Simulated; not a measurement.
# Ti2O8Sm2, r2SCAN: a self-consistent calculation at fixed positions

Program: an electronic-structure code (development build), plane waves with its own PAW datasets. The cell is a known structure type with other elements put in, at an estimated volume. It was generated, and needn't be a real material.

## Input

Lengths are in Å, energies in eV and positions fractional. Keys for the starting density, mixing and convergence are left out.

```yaml
crystal:
  lattice:
    - [0.0, 5.31795249, 0.0]
    - [5.31795249, 0.0, 0.0]
    - [2.65897574, 2.65897574, -5.74431607]
  atoms:
    - { symbol: Ti, position: [0.0, 0.0, 0.0] }
    - { symbol: Ti, position: [0.75, 0.25, 0.5] }
    - { symbol: O, position: [0.2449, 0.3291, 0.83] }
    - { symbol: O, position: [0.0791, 0.1751, 0.33] }
    - { symbol: O, position: [0.9251, 0.8409, 0.83] }
    - { symbol: O, position: [0.5909, 0.4949, 0.33] }
    - { symbol: O, position: [0.5051, 0.9209, 0.67] }
    - { symbol: O, position: [0.6709, 0.0749, 0.17] }
    - { symbol: O, position: [0.8249, 0.4091, 0.67] }
    - { symbol: O, position: [0.1591, 0.7551, 0.17] }
    - { symbol: Sm, position: [0.5, 0.5, 0.0] }
    - { symbol: Sm, position: [0.25, 0.75, 0.5] }
kpoints:
  mp_grid: { grid: [4, 4, 3], shift: [0.5, 0.5, 0.0] }
magnetization:
  spin_polarized: false
scf:
  occupations: { method: fermi_dirac }
  lower_state_search: standard
hamiltonian:
  pseudopotentials: { kind: paw }
  xc: r2scan
basis:
  ecutwfc: 500
```

## Result

- Free energy: -26079.2622 eV per cell, -2173.2718 eV per atom (its zero depends on the PAW datasets)
- Energy extrapolated to zero smearing: -26078.9015 eV per cell
- Valence electrons: 104
- k-points at the start of the run: 24
- Spin: not polarised

Electrons near each atom are the smooth valence density's integral over a sphere (radii in Å: Ti 1.40, O 0.95, Sm 1.40). The spheres may overlap, only waves up to 11 Å⁻¹ are summed, and the values aren't ionic charges.

| Atom | Electrons |
|---|---|
| Ti 1 | 12.26 |
| Ti 2 | 12.26 |
| O 3 | 5.68 |
| O 4 | 5.68 |
| O 5 | 5.68 |
| O 6 | 5.68 |
| O 7 | 5.68 |
| O 8 | 5.68 |
| O 9 | 5.68 |
| O 10 | 5.68 |
| Sm 11 | 13.42 |
| Sm 12 | 13.42 |

Long-wave Fourier components of the smooth valence density, as its integral over the cell times exp(-iG·r), in electrons:

| h k l | d, Å | Re | Im |
|---|---|---|---|
| 0 1 0 | 4.826 | 0.08 | -0.08 |
| 0 1 1 | 4.826 | 0.08 | 0.08 |
| 1 0 0 | 4.826 | 0.08 | 0.08 |
| 1 0 1 | 4.826 | 0.08 | -0.08 |
| 1 -1 1 | 3.146 | 32.9 | 0.00 |
| 1 -1 -1 | 3.146 | 32.9 | 0.00 |
| 1 1 0 | 3.146 | 32.9 | 0.00 |
| 1 1 2 | 3.146 | 32.9 | 0.00 |
| 0 1 -1 | 3.108 | 2.98 | 2.98 |
| 1 0 -1 | 3.108 | 2.99 | -2.99 |
| 0 1 2 | 3.108 | 2.98 | -2.98 |
| 1 0 2 | 3.108 | 2.99 | 2.99 |
| 0 0 2 | 2.872 | 11.4 | 0.00 |
| 0 2 1 | 2.659 | 4.55 | 0.00 |

This state isn't known to be the ground state.
